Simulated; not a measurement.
# Tl2Br2Zn, PBE: a self-consistent calculation at fixed positions

Program: an electronic-structure code (development build), plane waves with its own PAW datasets. The cell is a crystal's, with a point defect. It was generated, and needn't be a real material.

## Input

Lengths are in Å, energies in eV and positions fractional. Keys for the starting density, mixing and convergence are left out.

```yaml
crystal:
  lattice:
    - [3.925822, 0.121625, -4.117505]
    - [0.112735, 4.186711, -0.008891]
    - [3.914162, 0.103844, 4.105845]
  atoms:
    - { symbol: Tl, position: [0.001776, 0.956127, 0.002303] }
    - { symbol: Tl, position: [0.532481, 0.016709, 0.546174] }
    - { symbol: Br, position: [0.995291, 0.525876, 0.518787] }
    - { symbol: Br, position: [0.499001, 0.533863, 0.99125] }
    - { symbol: Zn, position: [0.78054, 0.520491, 0.216378] }
kpoints:
  mp_grid: { grid: [3, 4, 3], shift: [0.5, 0.5, 0.0] }
magnetization:
  spin_polarized: false
scf:
  occupations: { method: fermi_dirac }
  lower_state_search: "off"
hamiltonian:
  pseudopotentials: { kind: paw }
  xc: pbe
basis:
  ecutwfc: 420
```

## Result

- Free energy: -31772.6114 eV per cell, -6354.5223 eV per atom (its zero depends on the PAW datasets)
- Energy extrapolated to zero smearing: -31772.5712 eV per cell
- Valence electrons: 52
- k-points at the start of the run: 18
- Spin: not polarised

Electrons near each atom are the smooth valence density's integral over a sphere (radii in Å: Tl 1.40, Br 1.40, Zn 1.40). The spheres may overlap, only waves up to 11 Å⁻¹ are summed, and the values aren't ionic charges.

| Atom | Electrons |
|---|---|
| Tl 1 | 11.28 |
| Tl 2 | 11.19 |
| Br 3 | 6.31 |
| Br 4 | 6.38 |
| Zn 5 | 12.22 |

Long-wave Fourier components of the smooth valence density, as its integral over the cell times exp(-iG·r), in electrons:

| h k l | d, Å | Re | Im |
|---|---|---|---|
| 1 0 0 | 5.679 | 2.32 | 12.6 |
| 0 0 1 | 5.663 | 2.75 | -6.57 |
| 0 1 0 | 4.182 | -0.54 | 4.39 |
| 1 0 -1 | 4.112 | 0.48 | 4.18 |
| 1 0 1 | 3.916 | 17.6 | -4.04 |
| 1 1 0 | 3.439 | -2.83 | -4.33 |
| 0 1 1 | 3.426 | -0.52 | 13.6 |
| 0 1 -1 | 3.305 | -3.07 | -6.83 |
| 1 -1 0 | 3.300 | -0.88 | -10.1 |
| 1 1 1 | 2.941 | 9.28 | -2.33 |
| 1 1 -1 | 2.938 | 25.6 | -3.25 |
| 1 -1 -1 | 2.926 | 26.2 | -1.51 |
| 2 0 0 | 2.839 | 10.1 | 0.54 |
| 0 0 2 | 2.832 | 9.54 | -7.41 |

This state isn't known to be the ground state.
